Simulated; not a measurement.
# P2Se2U2, PBE with spin-orbit coupling: a self-consistent calculation at fixed positions

Program: an electronic-structure code (development build), plane waves with its own PAW datasets. The cell matches entry 9008342 of the Crystallography Open Database, at 1.022 times its volume per atom.

## Input

Lengths are in Å, energies in eV and positions fractional. Keys for the starting density, mixing and convergence are left out.

```yaml
crystal:
  lattice:
    - [3.980071, 0.0, 0.0]
    - [0.0, 3.980071, 0.0]
    - [0.0, 0.0, 8.245224]
  atoms:
    - { symbol: P, position: [0.0, 0.0, 0.0] }
    - { symbol: P, position: [0.5, 0.5, 0.0] }
    - { symbol: Se, position: [0.5, 0.0, 0.6435] }
    - { symbol: Se, position: [0.0, 0.5, 0.3565] }
    - { symbol: U, position: [0.5, 0.0, 0.261], spin: 2, spin_axis: [0.54855, 0.83471, 0.0485] }
    - { symbol: U, position: [0.0, 0.5, 0.739], spin: 2, spin_axis: [0.54855, 0.83471, 0.0485] }
kpoints:
  mp_grid: { grid: [5, 5, 3], shift: [0.0, 0.0, 0.5] }
magnetization:
  noncollinear: true
  spin_orbit: true
scf:
  occupations: { method: fermi_dirac, width: 0.0549 }
hamiltonian:
  pseudopotentials: { kind: paw_fr }
  xc: pbe
basis:
  ecutwfc: 420
```

## Result

- Free energy: -40806.9486 eV per cell, -6801.1581 eV per atom (its zero depends on the PAW datasets)
- Energy extrapolated to zero smearing: -40806.9103 eV per cell
- Valence electrons: 70
- k-points at the start of the run: 38
- Spin: spinor wavefunctions
- Total spin moment of the cell: about (1.5, 1.5, 2.2) μB

Electrons near each atom are the smooth valence density's integral over a sphere (radii in Å: P 1.39, Se 1.40, U 1.40). The spheres may overlap, only waves up to 11 Å⁻¹ are summed, and the values aren't ionic charges. The spin moments are the program's own, under a smooth weight round each atom that overlaps its neighbours', so an atom can show some of a neighbour's spin and they needn't add up to the total.

| Atom | Electrons | Spin moment (x, y, z), μB |
|---|---|---|
| P 1 | 4.44 | 0.00, 0.00, -0.01 |
| P 2 | 4.44 | 0.00, 0.00, -0.01 |
| Se 3 | 15.18 | -0.01, -0.01, -0.01 |
| Se 4 | 15.18 | -0.01, -0.01, -0.01 |
| U 5 | 10.84 | 0.58, 0.57, 0.87 |
| U 6 | 10.84 | 0.58, 0.57, 0.87 |

Long-wave Fourier components of the smooth valence density, as the integral over the cell of the density times exp(-iG·r), in electrons:

| h k l | d, Å | Re | Im |
|---|---|---|---|
| 0 0 1 | 8.245 | -11.6 | 0.00 |
| 0 0 2 | 4.123 | -16.4 | 0.00 |
| 0 1 1 | 3.584 | 0.00 | 4.89 |
| 0 1 -1 | 3.584 | 0.00 | -4.88 |
| 1 0 1 | 3.584 | 0.00 | -4.89 |
| 1 0 -1 | 3.584 | 0.00 | 4.88 |
| 0 1 2 | 2.863 | 0.00 | -19.3 |
| 0 1 -2 | 2.863 | 0.00 | 19.3 |
| 1 0 2 | 2.863 | 0.00 | 19.3 |
| 1 0 -2 | 2.863 | 0.00 | -19.3 |
| 1 1 0 | 2.814 | -27.6 | 0.00 |
| 1 -1 0 | 2.814 | -27.6 | 0.00 |
| 0 0 3 | 2.748 | 23.1 | 0.00 |
| 1 1 1 | 2.663 | 15.6 | 0.00 |

This state isn't known to be the ground state. An open f shell has many self-consistent states, and a run often ends in a higher one.
